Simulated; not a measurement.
# Ca4As4Ag4, PBE: a self-consistent calculation at fixed positions

Program: an electronic-structure code (development build), plane waves with its own PAW datasets. The cell is a known structure type with other elements put in, then strained and with its atoms displaced. It was generated, and needn't be a real material.

## Input

Lengths are in Å, energies in eV and positions fractional. Keys for the starting density, mixing and convergence are left out.

```yaml
crystal:
  lattice:
    - [7.411215, 0.101339, 0.068146]
    - [0.060346, 4.243249, -0.233743]
    - [0.074202, -0.427409, 7.94467]
  atoms:
    - { symbol: Ca, position: [0.016178, 0.237189, 0.691548] }
    - { symbol: Ca, position: [0.475897, 0.777284, 0.187743] }
    - { symbol: Ca, position: [0.522482, 0.234101, 0.803428] }
    - { symbol: Ca, position: [0.986824, 0.759754, 0.306845] }
    - { symbol: As, position: [0.273353, 0.235659, 0.383663] }
    - { symbol: As, position: [0.24351, 0.768427, 0.889351] }
    - { symbol: As, position: [0.77423, 0.250106, 0.119457] }
    - { symbol: As, position: [0.745628, 0.759328, 0.604988] }
    - { symbol: Ag, position: [0.13395, 0.281659, 0.071564] }
    - { symbol: Ag, position: [0.361365, 0.756299, 0.572285] }
    - { symbol: Ag, position: [0.643763, 0.235861, 0.438569] }
    - { symbol: Ag, position: [0.846136, 0.75299, 0.930178] }
kpoints:
  mp_grid: { grid: [3, 4, 3], shift: [0.5, 0.5, 0.0] }
magnetization:
  spin_polarized: false
scf:
  occupations: { method: fermi_dirac }
  lower_state_search: "off"
hamiltonian:
  pseudopotentials: { kind: paw }
  xc: pbe
basis:
  ecutwfc: 420
```

## Result

- Free energy: -57062.4325 eV per cell, -4755.2027 eV per atom (its zero depends on the PAW datasets)
- Energy extrapolated to zero smearing: -57062.4288 eV per cell
- Valence electrons: 176
- k-points at the start of the run: 18
- Spin: not polarised

Electrons near each atom are the smooth valence density's integral over a sphere (radii in Å: Ca 1.40, As 1.40, Ag 1.40). The spheres may overlap, only waves up to 11 Å⁻¹ are summed, and the values aren't ionic charges.

| Atom | Electrons |
|---|---|
| Ca 1 | 8.49 |
| Ca 2 | 8.53 |
| Ca 3 | 8.52 |
| Ca 4 | 8.53 |
| As 5 | 14.20 |
| As 6 | 14.18 |
| As 7 | 14.21 |
| As 8 | 14.22 |
| Ag 9 | 18.18 |
| Ag 10 | 18.16 |
| Ag 11 | 18.19 |
| Ag 12 | 18.17 |

Long-wave Fourier components of the smooth valence density, as the integral over the cell of the density times exp(-iG·r), in electrons:

| h k l | d, Å | Re | Im |
|---|---|---|---|
| 0 0 1 | 7.908 | -0.82 | -0.28 |
| 1 0 0 | 7.408 | -0.13 | 1.45 |
| 1 0 1 | 5.463 | 28.9 | -2.56 |
| 1 0 -1 | 5.351 | 30.7 | 1.03 |
| 0 1 0 | 4.223 | 5.37 | 0.28 |
| 0 0 2 | 3.954 | 25.1 | -2.08 |
| 0 1 -1 | 3.906 | 25.7 | -0.52 |
| 1 1 0 | 3.716 | -3.37 | -0.31 |
| 2 0 0 | 3.704 | -31.7 | 4.42 |
| 1 -1 0 | 3.623 | -4.41 | 2.55 |
| 0 1 1 | 3.567 | -32.7 | 2.25 |
| 1 0 2 | 3.519 | 7.58 | 0.31 |
| 1 1 -1 | 3.480 | -6.81 | -4.02 |
| 1 0 -2 | 3.458 | -9.50 | 4.78 |

This state isn't known to be the ground state.
